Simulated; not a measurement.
# GeBr2, r2SCAN: a self-consistent calculation at fixed positions

Program: an electronic-structure code (development build), plane waves with its own PAW datasets. The cell is a known structure type with other elements put in, at an estimated volume. It was generated, and needn't be a real material.

## Input

Lengths are in Å, energies in eV and positions fractional. Keys for the starting density, mixing and convergence are left out.

```yaml
crystal:
  lattice:
    - [1.87409, 3.246014, 0.0]
    - [-1.87409, 3.246014, 0.0]
    - [0.0, 0.0, 6.071506]
  atoms:
    - { symbol: Ge, position: [0.0, 0.0, 0.0] }
    - { symbol: Br, position: [0.3333, 0.3334, 0.25] }
    - { symbol: Br, position: [0.3334, 0.3333, 0.75] }
kpoints:
  mp_grid: { grid: [6, 6, 3], shift: [0.0, 0.0, 0.0] }
magnetization:
  spin_polarized: false
scf:
  occupations: { method: fermi_dirac }
  lower_state_search: "off"
hamiltonian:
  pseudopotentials: { kind: paw }
  xc: r2scan
basis:
  ecutwfc: 500
```

## Result

- Free energy: -9888.7768 eV per cell, -3296.2589 eV per atom (its zero depends on the PAW datasets)
- Energy extrapolated to zero smearing: -9888.7768 eV per cell
- Valence electrons: 28
- k-points at the start of the run: 34
- Spin: not polarised

Electrons near each atom are the smooth valence density's integral over a sphere (radii in Å: Ge 1.40, Br 1.40). The spheres may overlap, only waves up to 11 Å⁻¹ are summed, and the values aren't ionic charges.

| Atom | Electrons |
|---|---|
| Ge 1 | 12.77 |
| Br 2 | 6.22 |
| Br 3 | 6.22 |

Long-wave Fourier components of the smooth valence density, as its integral over the cell times exp(-iG·r), in electrons:

| h k l | d, Å | Re | Im |
|---|---|---|---|
| 0 0 1 | 6.072 | 12.4 | 0.00 |
| 1 0 0 | 3.246 | 6.71 | -5.73 |
| 0 1 0 | 3.246 | 6.71 | -5.73 |
| 1 1 0 | 3.246 | 6.71 | 5.73 |
| 0 0 2 | 3.036 | 3.78 | 0.00 |
| 1 0 1 | 2.863 | 9.35 | -0.08 |
| 1 0 -1 | 2.863 | 9.35 | -0.08 |
| 0 1 1 | 2.863 | 9.35 | -0.08 |
| 0 1 -1 | 2.863 | 9.35 | -0.08 |
| 1 1 1 | 2.863 | 9.35 | 0.08 |
| 1 1 -1 | 2.863 | 9.35 | 0.08 |
| 0 1 2 | 2.217 | 9.22 | 2.15 |
| 0 1 -2 | 2.217 | 9.22 | 2.15 |
| 1 0 2 | 2.217 | 9.22 | 2.15 |

This state isn't known to be the ground state.
